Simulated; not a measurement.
# Sr2CuO2Cl2, r2SCAN +U: a self-consistent calculation at fixed positions

Program: an electronic-structure code (development build), plane waves with its own PAW datasets. The cell is strained, with displaced atoms. It was generated, and needn't be a real material.

## Input

Lengths are in Å, energies in eV and positions fractional. Keys for the starting density, mixing and convergence are left out.

```yaml
crystal:
  lattice:
    - [0.021495, 4.016279, 0.005986]
    - [4.001616, 0.021495, 0.014416]
    - [1.983235, 2.007128, -7.879498]
  atoms:
    - { symbol: Sr, position: [0.441255, 0.403941, 0.225464], spin: 0.6 }
    - { symbol: Sr, position: [0.605231, 0.589825, 0.788727], spin: 0.6 }
    - { symbol: Cu, position: [0.951018, 0.007678, 0.000856], spin: 0.43 }
    - { symbol: O, position: [0.446091, 0.974033, 0.997481], spin: 0.6 }
    - { symbol: O, position: [0.04539, 0.46856, 0.990993], spin: 0.6 }
    - { symbol: Cl, position: [0.168906, 0.138393, 0.635359], spin: 0.6 }
    - { symbol: Cl, position: [0.818872, 0.811821, 0.36905], spin: 0.6 }
kpoints:
  mp_grid: { grid: [5, 5, 3], shift: [0.0, 0.0, 0.0] }
magnetization:
  spin_polarized: true
scf:
  occupations: { method: fermi_dirac, width: 0.0391 }
  lower_state_search: "off"
hamiltonian:
  pseudopotentials: { kind: paw }
  xc: r2scan
  hubbard:
    projectors: all-electron-ortho-atomic
    sites: [{ species: Cu, l: d, u_eff: 2.01 }]
basis:
  ecutwfc: 500
```

## Result

- Free energy: -17055.8764 eV per cell, -2436.5538 eV per atom (its zero depends on the PAW datasets)
- Valence electrons: 65
- Spin: collinear
- Total spin moment of the cell: about 0.7 μB

Electrons near each atom are the smooth valence density's integral over a sphere (radii in Å: Sr 1.40, Cu 1.40, O 0.95, Cl 1.28). The spheres may overlap, only waves up to 11 Å⁻¹ are summed, and the values aren't ionic charges. The spin moments are the program's own, from other spheres that don't overlap.

| Atom | Electrons | Spin moment, μB |
|---|---|---|
| Sr 1 | 8.03 | 0.00 |
| Sr 2 | 8.06 | 0.00 |
| Cu 3 | 18.88 | 0.44 |
| O 4 | 5.67 | 0.10 |
| O 5 | 5.67 | 0.11 |
| Cl 6 | 6.27 | 0.00 |
| Cl 7 | 6.28 | 0.00 |

Eigenvalues of the Hubbard occupation matrices (spin up; spin down):

- Cu 3 3d: 0.95 0.98 0.99 1.00 1.00; 0.55 0.98 0.99 1.00 1.00

Long-wave Fourier components of the smooth valence density, as the integral over the cell of the density times exp(-iG·r), in electrons:

| h k l | d, Å | Re | Im |
|---|---|---|---|
| 0 0 1 | 7.889 | 24.7 | 0.33 |
| 0 0 2 | 3.945 | 14.3 | 1.58 |
| 1 0 0 | 3.895 | 9.19 | 3.35 |
| 1 0 1 | 3.889 | 11.0 | 3.35 |
| 0 1 0 | 3.885 | 10.8 | -0.36 |
| 0 1 1 | 3.872 | 10.2 | -0.65 |
| 1 0 -1 | 3.196 | 9.67 | 0.81 |
| 0 1 -1 | 3.196 | 11.0 | -1.63 |
| 1 0 2 | 3.188 | 13.1 | 0.29 |
| 0 1 2 | 3.174 | 13.5 | -2.73 |
| 1 1 1 | 2.850 | 20.1 | 1.27 |
| 1 -1 0 | 2.820 | 19.9 | 4.04 |
| 1 1 0 | 2.687 | 5.99 | 0.81 |
| 1 1 2 | 2.674 | 0.34 | 0.49 |

This state isn't known to be the ground state.
